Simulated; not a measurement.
# RuTm, PBE: a self-consistent calculation at fixed positions

Program: an electronic-structure code (development build), plane waves with its own PAW datasets. The cell is a known structure type with other elements put in, then strained and with its atoms displaced. It was generated, and needn't be a real material.

## Input

Lengths are in Å, energies in eV and positions fractional. Keys for the starting density, mixing and convergence are left out.

```yaml
crystal:
  lattice:
    - [3.344358, 0.001958, 0.008447]
    - [0.001958, 3.334023, -0.036893]
    - [0.008447, -0.036893, 3.30388]
  atoms:
    - { symbol: Ru, position: [0.99871, 0.068762, 0.02486] }
    - { symbol: Tm, position: [0.455601, 0.473591, 0.528684] }
kpoints:
  mp_grid: { grid: [5, 5, 5], shift: [0.5, 0.0, 0.0] }
magnetization:
  spin_polarized: false
scf:
  occupations: { method: fermi_dirac, width: 0.0333 }
  lower_state_search: "off"
hamiltonian:
  pseudopotentials: { kind: paw }
  xc: pbe
basis:
  ecutwfc: 420
```

## Result

- Free energy: -18789.5925 eV per cell, -9394.7962 eV per atom (its zero depends on the PAW datasets)
- Energy extrapolated to zero smearing: -18789.5724 eV per cell
- Valence electrons: 39
- k-points at the start of the run: 63
- Spin: not polarised

Electrons near each atom are the smooth valence density's integral over a sphere (radii in Å: Ru 1.40, Tm 1.40). The spheres may overlap, only waves up to 11 Å⁻¹ are summed, and the values aren't ionic charges.

| Atom | Electrons |
|---|---|
| Ru 1 | 15.18 |
| Tm 2 | 21.23 |

Long-wave Fourier components of the smooth valence density, as its integral over the cell times exp(-iG·r), in electrons:

| h k l | d, Å | Re | Im |
|---|---|---|---|
| 1 0 0 | 3.344 | -5.46 | -4.54 |
| 0 1 0 | 3.333 | -6.87 | -7.24 |
| 0 0 1 | 3.303 | -5.96 | 1.34 |
| 0 1 -1 | 2.373 | 19.8 | 2.51 |
| 1 1 0 | 2.362 | 18.8 | 2.68 |
| 1 -1 0 | 2.359 | 20.0 | 4.67 |
| 1 0 1 | 2.356 | 20.6 | 0.22 |
| 1 0 -1 | 2.344 | 19.1 | 7.08 |
| 0 1 1 | 2.321 | 19.2 | -4.22 |
| 1 -1 1 | 1.938 | -5.94 | 2.28 |
| 1 1 -1 | 1.933 | -3.83 | -7.97 |
| 1 1 1 | 1.911 | -6.22 | -5.80 |
| 1 -1 -1 | 1.903 | -6.15 | -0.21 |
| 2 0 0 | 1.672 | 12.0 | 5.04 |

This state isn't known to be the ground state.
